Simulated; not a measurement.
# LaAg, r2SCAN: a self-consistent calculation at fixed positions

Program: an electronic-structure code (development build), plane waves with its own PAW datasets. The cell is a known structure type with other elements put in, at an estimated volume. It was generated, and needn't be a real material.

## Input

Lengths are in Å, energies in eV and positions fractional. Keys for the starting density, mixing and convergence are left out.

```yaml
crystal:
  lattice:
    - [3.855392, 0.0, 0.0]
    - [0.0, 3.855392, 0.0]
    - [0.0, 0.0, 3.855392]
  atoms:
    - { symbol: La, position: [0.5, 0.5, 0.5] }
    - { symbol: Ag, position: [0.0, 0.0, 0.0] }
kpoints:
  mp_grid: { grid: [5, 5, 5], shift: [0.5, 0.5, 0.5] }
magnetization:
  spin_polarized: false
scf:
  occupations: { method: fermi_dirac }
  lower_state_search: "off"
hamiltonian:
  pseudopotentials: { kind: paw }
  xc: r2scan
basis:
  ecutwfc: 500
```

## Result

- Free energy: -13869.1552 eV per cell, -6934.5776 eV per atom (its zero depends on the PAW datasets)
- Energy extrapolated to zero smearing: -13869.1240 eV per cell
- Valence electrons: 30
- k-points at the start of the run: 10
- Spin: not polarised

Electrons near each atom are the smooth valence density's integral over a sphere (radii in Å: La 1.40, Ag 1.40). The spheres may overlap, only waves up to 11 Å⁻¹ are summed, and the values aren't ionic charges.

| Atom | Electrons |
|---|---|
| La 1 | 8.14 |
| Ag 2 | 18.09 |

Long-wave Fourier components of the smooth valence density, as its integral over the cell times exp(-iG·r), in electrons:

| h k l | d, Å | Re | Im |
|---|---|---|---|
| 0 0 1 | 3.855 | 9.14 | 0.00 |
| 0 1 0 | 3.855 | 9.14 | 0.00 |
| 1 0 0 | 3.855 | 9.14 | 0.00 |
| 0 1 1 | 2.726 | 15.0 | 0.00 |
| 0 1 -1 | 2.726 | 15.0 | 0.00 |
| 1 0 1 | 2.726 | 15.0 | 0.00 |
| 1 0 -1 | 2.726 | 15.0 | 0.00 |
| 1 1 0 | 2.726 | 15.0 | 0.00 |
| 1 -1 0 | 2.726 | 15.0 | 0.00 |
| 1 1 1 | 2.226 | 7.34 | 0.00 |
| 1 1 -1 | 2.226 | 7.34 | 0.00 |
| 1 -1 1 | 2.226 | 7.34 | 0.00 |
| 1 -1 -1 | 2.226 | 7.34 | 0.00 |
| 0 0 2 | 1.928 | 9.07 | 0.00 |

This state isn't known to be the ground state.
